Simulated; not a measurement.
# S8Tl6Ta2Se, r2SCAN: a self-consistent calculation at fixed positions

Program: an electronic-structure code (development build), plane waves with its own PAW datasets. The cell is a crystal's, with a point defect. It was generated, and needn't be a real material.

## Input

Lengths are in Å, energies in eV and positions fractional. Keys for the starting density, mixing and convergence are left out.

```yaml
crystal:
  lattice:
    - [0.2289, 8.053102, 7.821917]
    - [3.97019, -3.812882, 3.81174]
    - [4.017169, 3.950822, -3.720779]
  atoms:
    - { symbol: S, position: [0.182859, 0.180755, 0.179871] }
    - { symbol: S, position: [0.683117, 0.681455, 0.683801] }
    - { symbol: S, position: [0.319888, 0.675742, 0.676093] }
    - { symbol: S, position: [0.819354, 0.192849, 0.184443] }
    - { symbol: S, position: [0.001443, 0.998064, 0.638073] }
    - { symbol: S, position: [0.496432, 0.501438, 0.144063] }
    - { symbol: S, position: [0.002876, 0.637766, 0.991607] }
    - { symbol: S, position: [0.500259, 0.147045, 0.503358] }
    - { symbol: Tl, position: [0.998312, 0.497131, 0.499211] }
    - { symbol: Tl, position: [0.502431, 0.99252, 0.99691] }
    - { symbol: Tl, position: [0.247834, 0.745696, 0.243655] }
    - { symbol: Tl, position: [0.752372, 0.249461, 0.752249] }
    - { symbol: Tl, position: [0.250378, 0.247939, 0.758935] }
    - { symbol: Tl, position: [0.745175, 0.757399, 0.25295] }
    - { symbol: Ta, position: [0.997516, 0.001109, 0.008065] }
    - { symbol: Ta, position: [0.494758, 0.493428, 0.49968] }
    - { symbol: Se, position: [0.620991, 0.928336, 0.564868] }
kpoints:
  mp_grid: { grid: [2, 3, 3], shift: [0.5, 0.5, 0.5] }
magnetization:
  spin_polarized: false
scf:
  occupations: { method: fermi_dirac }
  lower_state_search: "off"
hamiltonian:
  pseudopotentials: { kind: paw }
  xc: r2scan
basis:
  ecutwfc: 500
```

## Result

- Free energy: -101372.0602 eV per cell, -5963.0624 eV per atom (its zero depends on the PAW datasets)
- Energy extrapolated to zero smearing: -101372.0586 eV per cell
- Valence electrons: 168
- k-points at the start of the run: 9
- Spin: not polarised

Electrons near each atom are the smooth valence density's integral over a sphere (radii in Å: S 1.32, Tl 1.40, Ta 1.40, Se 1.40). The spheres may overlap, only waves up to 11 Å⁻¹ are summed, and the values aren't ionic charges.

| Atom | Electrons |
|---|---|
| S 1 | 5.20 |
| S 2 | 5.42 |
| S 3 | 5.26 |
| S 4 | 5.24 |
| S 5 | 5.20 |
| S 6 | 5.25 |
| S 7 | 5.24 |
| S 8 | 5.60 |
| Tl 9 | 11.13 |
| Tl 10 | 11.16 |
| Tl 11 | 11.14 |
| Tl 12 | 11.24 |
| Tl 13 | 11.15 |
| Tl 14 | 11.32 |
| Ta 15 | 10.90 |
| Ta 16 | 11.06 |
| Se 17 | 15.70 |

Long-wave Fourier components of the smooth valence density, as its integral over the cell times exp(-iG·r), in electrons:

| h k l | d, Å | Re | Im |
|---|---|---|---|
| 1 0 0 | 11.215 | -11.2 | 10.5 |
| 0 0 1 | 6.445 | -12.5 | 5.46 |
| 0 1 0 | 6.399 | 12.6 | 5.81 |
| 1 0 1 | 5.713 | 11.8 | -13.6 |
| 2 0 0 | 5.607 | 6.78 | -13.5 |
| 1 1 0 | 5.594 | -6.96 | 4.97 |
| 1 -1 0 | 5.522 | 1.30 | 14.6 |
| 1 0 -1 | 5.471 | 19.5 | -5.28 |
| 0 1 -1 | 5.406 | -2.61 | -9.86 |
| 1 -1 1 | 4.927 | -0.04 | -13.4 |
| 1 1 -1 | 4.815 | 12.9 | 1.30 |
| 2 0 1 | 4.340 | 2.73 | 11.1 |
| 2 1 0 | 4.249 | 7.28 | -12.7 |
| 2 -1 0 | 4.186 | -6.61 | -13.2 |

This state isn't known to be the ground state.
